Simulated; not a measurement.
# Hg2Cl4Cu2, r2SCAN: a self-consistent calculation at fixed positions

Program: an electronic-structure code (development build), plane waves with its own PAW datasets. The cell is a known structure type with other elements put in, then strained and with its atoms displaced. It was generated, and needn't be a real material.

## Input

Lengths are in Å, energies in eV and positions fractional. Keys for the starting density, mixing and convergence are left out.

```yaml
crystal:
  lattice:
    - [4.093411, -0.007557, 0.011377]
    - [2.063292, -8.962761, 0.026772]
    - [-0.014788, 0.012486, -5.303515]
  atoms:
    - { symbol: Hg, position: [0.557883, 0.839176, 0.762872] }
    - { symbol: Hg, position: [0.41581, 0.176233, 0.261161] }
    - { symbol: Cl, position: [0.23973, 0.555101, 0.746901] }
    - { symbol: Cl, position: [0.76914, 0.425767, 0.255859] }
    - { symbol: Cu, position: [0.77446, 0.404381, 0.746426] }
    - { symbol: Cu, position: [0.215303, 0.593657, 0.243771] }
    - { symbol: Cl, position: [0.945716, 0.150227, 0.738657] }
    - { symbol: Cl, position: [0.06213, 0.877105, 0.274481] }
kpoints:
  mp_grid: { grid: [5, 2, 4], shift: [0.5, 0.5, 0.0] }
magnetization:
  spin_polarized: false
scf:
  occupations: { method: gaussian, width: 0.1025 }
  lower_state_search: "off"
hamiltonian:
  pseudopotentials: { kind: paw }
  xc: r2scan
basis:
  ecutwfc: 500
```

## Result

- Free energy: -45254.8127 eV per cell, -5656.8516 eV per atom (its zero depends on the PAW datasets)
- Energy extrapolated to zero smearing: -45254.7895 eV per cell
- Valence electrons: 106
- k-points at the start of the run: 20
- Spin: not polarised

Electrons near each atom are the smooth valence density's integral over a sphere (radii in Å: Hg 1.40, Cl 1.28, Cu 1.40). The spheres may overlap, only waves up to 11 Å⁻¹ are summed, and the values aren't ionic charges.

| Atom | Electrons |
|---|---|
| Hg 1 | 18.39 |
| Hg 2 | 18.36 |
| Cl 3 | 6.23 |
| Cl 4 | 6.21 |
| Cu 5 | 18.32 |
| Cu 6 | 18.07 |
| Cl 7 | 6.15 |
| Cl 8 | 6.09 |

Long-wave Fourier components of the smooth valence density, as its integral over the cell times exp(-iG·r), in electrons:

| h k l | d, Å | Re | Im |
|---|---|---|---|
| 0 1 0 | 8.959 | -15.2 | -2.50 |
| 0 0 1 | 5.303 | -1.11 | 0.10 |
| 0 1 -1 | 4.573 | 4.88 | 1.92 |
| 0 1 1 | 4.554 | -5.99 | 3.01 |
| 0 2 0 | 4.479 | 1.33 | 2.93 |
| 1 1 0 | 3.994 | -0.60 | -1.18 |
| 1 0 0 | 3.987 | -11.4 | -2.28 |
| 0 2 -1 | 3.430 | 38.1 | -0.73 |
| 0 2 1 | 3.414 | -37.7 | 1.69 |
| 1 2 0 | 3.382 | -26.6 | -2.05 |
| 1 -1 0 | 3.371 | -24.3 | -0.24 |
| 1 1 -1 | 3.200 | -39.7 | -1.27 |
| 1 0 -1 | 3.194 | 34.8 | 1.99 |
| 1 1 1 | 3.180 | 37.9 | 0.68 |

This state isn't known to be the ground state.
